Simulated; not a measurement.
# Hg6Si2O7, PBE: a self-consistent calculation at fixed positions

Program: an electronic-structure code (development build), plane waves with its own PAW datasets. The cell is disordered. It was generated, and needn't be a real material.

## Input

Lengths are in Å, energies in eV and positions fractional. Keys for the starting density, mixing and convergence are left out.

```yaml
crystal:
  lattice:
    - [6.656341, -0.79248, -1.140578]
    - [-0.770336, 6.095824, 0.438231]
    - [-0.074554, -0.302904, 7.215974]
  atoms:
    - { symbol: Hg, position: [0.325802, 0.054028, 0.616986] }
    - { symbol: Hg, position: [0.408658, 0.577494, 0.619661] }
    - { symbol: Hg, position: [0.557511, 0.914289, 0.29976] }
    - { symbol: Hg, position: [0.618562, 0.430741, 0.308151] }
    - { symbol: Hg, position: [0.066837, 0.427712, 0.263223] }
    - { symbol: Hg, position: [0.251213, 0.147302, 0.018248] }
    - { symbol: Si, position: [0.005136, 0.388961, 0.741026] }
    - { symbol: Si, position: [0.658061, 0.356695, 0.911324] }
    - { symbol: O, position: [0.84842, 0.064265, 0.010678] }
    - { symbol: O, position: [0.099477, 0.708981, 0.972014] }
    - { symbol: O, position: [0.811485, 0.693779, 0.735152] }
    - { symbol: O, position: [0.493492, 0.645717, 0.004213] }
    - { symbol: O, position: [0.827335, 0.718579, 0.082971] }
    - { symbol: O, position: [0.149296, 0.867562, 0.287256] }
    - { symbol: O, position: [0.93775, 0.76674, 0.480758] }
kpoints:
  mp_grid: { grid: [3, 3, 3], shift: [0.0, 0.0, 0.5] }
magnetization:
  spin_polarized: false
scf:
  occupations: { method: fermi_dirac }
  lower_state_search: "off"
hamiltonian:
  pseudopotentials: { kind: paw }
  xc: pbe
basis:
  ecutwfc: 420
```

## Result

- Free energy: -88095.8720 eV per cell, -5873.0581 eV per atom (its zero depends on the PAW datasets)
- Energy extrapolated to zero smearing: -88095.6934 eV per cell
- Valence electrons: 170
- k-points at the start of the run: 14
- Spin: not polarised

Electrons near each atom are the smooth valence density's integral over a sphere (radii in Å: Hg 1.40, Si 1.40, O 0.95). The spheres may overlap, only waves up to 11 Å⁻¹ are summed, and the values aren't ionic charges.

| Atom | Electrons |
|---|---|
| Hg 1 | 18.41 |
| Hg 2 | 18.45 |
| Hg 3 | 18.35 |
| Hg 4 | 18.43 |
| Hg 5 | 18.35 |
| Hg 6 | 18.40 |
| Si 7 | 2.55 |
| Si 8 | 2.65 |
| O 9 | 5.25 |
| O 10 | 5.24 |
| O 11 | 5.23 |
| O 12 | 5.28 |
| O 13 | 5.18 |
| O 14 | 5.26 |
| O 15 | 5.20 |

Long-wave Fourier components of the smooth valence density, as the integral over the cell of the density times exp(-iG·r), in electrons:

| h k l | d, Å | Re | Im |
|---|---|---|---|
| 0 0 1 | 7.114 | -5.35 | -28.1 |
| 1 0 0 | 6.488 | -19.9 | -21.0 |
| 0 1 0 | 5.964 | -7.03 | 6.50 |
| 1 0 -1 | 5.261 | 3.92 | 5.34 |
| 1 -1 0 | 5.061 | 11.7 | -13.1 |
| 0 1 -1 | 4.600 | 13.3 | -16.7 |
| 0 1 1 | 4.542 | 2.87 | -3.45 |
| 1 0 1 | 4.432 | 35.6 | -3.18 |
| 1 -1 -1 | 4.385 | 3.47 | -15.9 |
| 1 1 0 | 3.932 | -19.9 | -17.2 |
| 1 -1 1 | 3.905 | 17.0 | 15.9 |
| 1 1 -1 | 3.616 | -4.94 | -11.2 |
| 0 0 2 | 3.557 | -8.39 | -10.9 |
| 1 0 -2 | 3.371 | 29.5 | -22.0 |

This state isn't known to be the ground state.
